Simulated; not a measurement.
# Hf2Cs2Cd2S6, a composed functional: a self-consistent calculation at fixed positions

Program: an electronic-structure code (development build), plane waves with its own PAW datasets. The cell is a known structure type with other elements put in, then strained and with its atoms displaced. It was generated, and needn't be a real material.

## Input

Lengths are in Å, energies in eV and positions fractional. Keys for the starting density, mixing and convergence are left out.

```yaml
crystal:
  lattice:
    - [4.14759, 0.022755, 0.022358]
    - [2.032662, -7.494884, 0.004785]
    - [-0.058252, -0.009216, -11.279195]
  atoms:
    - { symbol: Hf, position: [0.997904, 0.004482, 0.996241] }
    - { symbol: Hf, position: [0.999392, 0.001345, 0.501705] }
    - { symbol: Cs, position: [0.750513, 0.511055, 0.750768] }
    - { symbol: Cs, position: [0.26864, 0.481514, 0.247706] }
    - { symbol: Cd, position: [0.457884, 0.076889, 0.74986] }
    - { symbol: Cd, position: [0.539679, 0.923945, 0.247507] }
    - { symbol: S, position: [0.071395, 0.878162, 0.746363] }
    - { symbol: S, position: [0.946447, 0.127277, 0.249368] }
    - { symbol: S, position: [0.369963, 0.24881, 0.94612] }
    - { symbol: S, position: [0.620493, 0.749416, 0.449482] }
    - { symbol: S, position: [0.616975, 0.75564, 0.051649] }
    - { symbol: S, position: [0.375422, 0.239199, 0.553994] }
kpoints:
  mp_grid: { grid: [5, 3, 2], shift: [0.5, 0.0, 0.0] }
magnetization:
  spin_polarized: false
scf:
  occupations: { method: fermi_dirac }
  lower_state_search: "off"
hamiltonian:
  pseudopotentials: { kind: paw }
  xc: { exchange: { pbe: 0.25, b88: 0.75 }, correlation: lyp }
basis:
  ecutwfc: 420
```

## Result

- Free energy: -64816.4063 eV per cell, -5401.3672 eV per atom (its zero depends on the PAW datasets)
- Energy extrapolated to zero smearing: -64816.2360 eV per cell
- Valence electrons: 146
- k-points at the start of the run: 16
- Spin: not polarised

Electrons near each atom are the smooth valence density's integral over a sphere (radii in Å: Hf 1.40, Cs 1.40, Cd 1.40, S 1.32). The spheres may overlap, only waves up to 11 Å⁻¹ are summed, and the values aren't ionic charges.

| Atom | Electrons |
|---|---|
| Hf 1 | 23.60 |
| Hf 2 | 23.61 |
| Cs 3 | 6.69 |
| Cs 4 | 6.69 |
| Cd 5 | 18.83 |
| Cd 6 | 18.78 |
| S 7 | 5.33 |
| S 8 | 5.31 |
| S 9 | 5.27 |
| S 10 | 5.24 |
| S 11 | 5.26 |
| S 12 | 5.30 |

Long-wave Fourier components of the smooth valence density, as its integral over the cell times exp(-iG·r), in electrons:

| h k l | d, Å | Re | Im |
|---|---|---|---|
| 0 0 1 | 11.279 | 0.32 | 1.04 |
| 0 1 0 | 7.506 | 74.2 | -1.40 |
| 0 1 1 | 6.253 | 14.7 | 0.46 |
| 0 1 -1 | 6.244 | -14.9 | -1.38 |
| 0 0 2 | 5.639 | 3.30 | -0.44 |
| 0 1 2 | 4.512 | 18.3 | -0.40 |
| 0 1 -2 | 4.505 | 17.5 | 0.15 |
| 1 0 0 | 4.009 | 5.46 | -0.56 |
| 1 1 0 | 3.986 | 5.38 | -1.49 |
| 1 0 -1 | 3.790 | -5.46 | -1.00 |
| 1 1 -1 | 3.770 | 3.90 | -0.45 |
| 1 0 1 | 3.765 | 4.96 | 1.20 |
| 0 0 3 | 3.760 | -0.82 | 2.24 |
| 0 2 0 | 3.753 | 50.4 | -1.46 |

This state isn't known to be the ground state.
